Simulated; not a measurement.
# GeV, PBE: a self-consistent calculation at fixed positions

Program: an electronic-structure code (development build), plane waves with its own PAW datasets. The cell is a known structure type with other elements put in, then strained and with its atoms displaced. It was generated, and needn't be a real material.

## Input

Lengths are in Å, energies in eV and positions fractional. Keys for the starting density, mixing and convergence are left out.

```yaml
crystal:
  lattice:
    - [-0.001303, 2.54777, 2.55082]
    - [2.559944, -0.005606, 2.555123]
    - [2.551258, 2.543388, 0.003079]
  atoms:
    - { symbol: Ge, position: [0.999021, 0.007939, 0.067591] }
    - { symbol: V, position: [0.559312, 0.488705, 0.443204] }
kpoints:
  mp_grid: { grid: [6, 6, 6], shift: [0.0, 0.0, 0.5] }
magnetization:
  spin_polarized: false
scf:
  occupations: { method: fermi_dirac }
  lower_state_search: "off"
hamiltonian:
  pseudopotentials: { kind: paw }
  xc: pbe
basis:
  ecutwfc: 420
```

## Result

- Free energy: -7206.5162 eV per cell, -3603.2581 eV per atom (its zero depends on the PAW datasets)
- Energy extrapolated to zero smearing: -7206.4722 eV per cell
- Valence electrons: 27
- k-points at the start of the run: 108
- Spin: not polarised

Electrons near each atom are the smooth valence density's integral over a sphere (radii in Å: Ge 1.40, V 1.40). The spheres may overlap, only waves up to 11 Å⁻¹ are summed, and the values aren't ionic charges.

| Atom | Electrons |
|---|---|
| Ge 1 | 13.33 |
| V 2 | 12.29 |

Long-wave Fourier components of the smooth valence density, as its integral over the cell times exp(-iG·r), in electrons:

| h k l | d, Å | Re | Im |
|---|---|---|---|
| 0 1 0 | 2.954 | 1.39 | -1.08 |
| 1 0 0 | 2.947 | 1.95 | 3.09 |
| 1 1 1 | 2.945 | 0.35 | -4.84 |
| 0 0 1 | 2.941 | 1.05 | -6.90 |
| 0 1 1 | 2.556 | 14.4 | -0.96 |
| 1 1 0 | 2.551 | 15.7 | -2.55 |
| 1 0 1 | 2.548 | 15.2 | -3.66 |
| 1 2 1 | 1.808 | 10.8 | -2.69 |
| 1 -1 0 | 1.808 | 11.2 | -1.76 |
| 0 1 -1 | 1.804 | 11.1 | 1.03 |
| 1 0 -1 | 1.803 | 9.81 | -0.55 |
| 2 1 1 | 1.803 | 10.8 | -4.55 |
| 1 1 2 | 1.801 | 8.78 | -3.20 |
| 0 2 1 | 1.544 | 1.46 | -4.71 |

This state isn't known to be the ground state.
